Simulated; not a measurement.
# NaCu, HSE06: a self-consistent calculation at fixed positions

Program: an electronic-structure code (development build), plane waves with its own PAW datasets. The cell is a known structure type with other elements put in, at an estimated volume. It was generated, and needn't be a real material.

## Input

Lengths are in Å, energies in eV and positions fractional. Keys for the starting density, mixing and convergence are left out.

```yaml
crystal:
  lattice:
    - [3.060787, 0.0, 0.0]
    - [0.0, 3.060787, 0.0]
    - [0.0, 0.0, 3.060787]
  atoms:
    - { symbol: Na, position: [0.5, 0.5, 0.5] }
    - { symbol: Cu, position: [0.0, 0.0, 0.0] }
kpoints:
  mp_grid: { grid: [4, 4, 4], shift: [0, 0, 0] }
magnetization:
  spin_polarized: false
scf:
  occupations: { method: gaussian, width: 0.0619 }
hamiltonian:
  pseudopotentials: { kind: paw }
  xc: hse06
basis:
  ecutwfc: 420
```

## Result

The hybrid ran on the mesh above. Its free energy and density were then corrected to a 6×6×6 mesh, by adding the change that a PBE run showed between the two meshes.

- Free energy: -8109.4324 eV per cell, -4054.7162 eV per atom (its zero depends on the PAW datasets)
- Valence electrons: 28
- k-points at the start of the run: 10
- Spin: not polarised

Electrons near each atom are the smooth valence density's integral over a sphere (radii in Å: Na 1.40, Cu 1.40). The spheres may overlap, only waves up to 11 Å⁻¹ are summed, and the values aren't ionic charges.

| Atom | Electrons |
|---|---|
| Na 1 | 8.79 |
| Cu 2 | 18.36 |

Long-wave Fourier components of the smooth valence density, as its integral over the cell times exp(-iG·r), in electrons:

| h k l | d, Å | Re | Im |
|---|---|---|---|
| 0 0 1 | 3.061 | 8.05 | 0.00 |
| 0 1 0 | 3.061 | 8.05 | 0.00 |
| 1 0 0 | 3.061 | 8.05 | 0.00 |
| 0 1 1 | 2.164 | 17.8 | 0.00 |
| 0 1 -1 | 2.164 | 17.8 | 0.00 |
| 1 0 1 | 2.164 | 17.8 | 0.00 |
| 1 0 -1 | 2.164 | 17.8 | 0.00 |
| 1 1 0 | 2.164 | 17.8 | 0.00 |
| 1 -1 0 | 2.164 | 17.8 | 0.00 |
| 1 1 1 | 1.767 | 5.48 | 0.00 |
| 1 1 -1 | 1.767 | 5.48 | 0.00 |
| 1 -1 1 | 1.767 | 5.48 | 0.00 |
| 1 -1 -1 | 1.767 | 5.48 | 0.00 |
| 0 0 2 | 1.530 | 13.0 | 0.00 |

This state isn't known to be the ground state.
